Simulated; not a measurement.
# Ag6Se4Rb2, a composed functional: a self-consistent calculation at fixed positions

Program: an electronic-structure code (development build), plane waves with its own PAW datasets. The cell is strained, with displaced atoms. It was generated, and needn't be a real material.

## Input

Lengths are in Å, energies in eV and positions fractional. Keys for the starting density, mixing and convergence are left out.

```yaml
crystal:
  lattice:
    - [-0.107283, 4.339444, 0.024691]
    - [8.87416, -2.372432, -0.062272]
    - [3.851243, -0.132739, -8.324279]
  atoms:
    - { symbol: Ag, position: [0.040162, 0.10974, 0.604672] }
    - { symbol: Ag, position: [0.90654, 0.868396, 0.411025] }
    - { symbol: Se, position: [0.509893, 0.024113, 0.78203] }
    - { symbol: Se, position: [0.443937, 0.970629, 0.208573] }
    - { symbol: Ag, position: [0.610557, 0.181393, 0.366995] }
    - { symbol: Ag, position: [0.422042, 0.803615, 0.675481] }
    - { symbol: Ag, position: [0.717007, 0.376354, 0.567674] }
    - { symbol: Ag, position: [0.312787, 0.606853, 0.439718] }
    - { symbol: Se, position: [0.205123, 0.387766, 0.315043] }
    - { symbol: Se, position: [0.794723, 0.61515, 0.695225] }
    - { symbol: Rb, position: [0.159242, 0.253877, 0.984083] }
    - { symbol: Rb, position: [0.857373, 0.728964, 0.063136] }
kpoints:
  mp_grid: { grid: [4, 3, 2], shift: [0.0, 0.5, 0.0] }
magnetization:
  spin_polarized: false
scf:
  occupations: { method: fermi_dirac }
  lower_state_search: "off"
hamiltonian:
  pseudopotentials: { kind: paw }
  xc: { exchange: { rpw86: 0.6, pbe: 0.4 }, correlation: lyp }
basis:
  ecutwfc: 420
```

## Result

- Free energy: -74229.8374 eV per cell, -6185.8198 eV per atom (its zero depends on the PAW datasets)
- Energy extrapolated to zero smearing: -74229.8189 eV per cell
- Valence electrons: 196
- k-points at the start of the run: 14
- Spin: not polarised

Electrons near each atom are the smooth valence density's integral over a sphere (radii in Å: Ag 1.40, Se 1.40, Rb 1.40). The spheres may overlap, only waves up to 11 Å⁻¹ are summed, and the values aren't ionic charges.

| Atom | Electrons |
|---|---|
| Ag 1 | 18.09 |
| Ag 2 | 18.03 |
| Se 3 | 15.06 |
| Se 4 | 14.99 |
| Ag 5 | 17.99 |
| Ag 6 | 18.07 |
| Ag 7 | 17.95 |
| Ag 8 | 17.98 |
| Se 9 | 15.00 |
| Se 10 | 14.98 |
| Rb 11 | 7.45 |
| Rb 12 | 7.44 |

Long-wave Fourier components of the smooth valence density, as its integral over the cell times exp(-iG·r), in electrons:

| h k l | d, Å | Re | Im |
|---|---|---|---|
| 0 0 1 | 8.302 | -71.4 | 3.19 |
| 0 1 0 | 7.980 | 18.3 | 1.64 |
| 0 1 1 | 7.581 | -3.71 | 4.49 |
| 0 1 -1 | 4.821 | 21.7 | 0.26 |
| 0 1 2 | 4.559 | -11.3 | -9.65 |
| 0 2 1 | 4.398 | 20.9 | 0.53 |
| 1 -1 0 | 4.226 | -14.9 | 4.26 |
| 0 0 2 | 4.151 | -11.5 | -2.23 |
| 1 0 0 | 4.144 | -17.9 | 4.02 |
| 0 2 0 | 3.990 | 0.75 | -1.83 |
| 1 -1 -1 | 3.968 | -9.08 | -4.23 |
| 1 0 1 | 3.865 | -18.8 | -10.5 |
| 0 2 2 | 3.791 | -23.9 | -2.33 |
| 1 -1 1 | 3.592 | 9.44 | -7.74 |

This state isn't known to be the ground state.
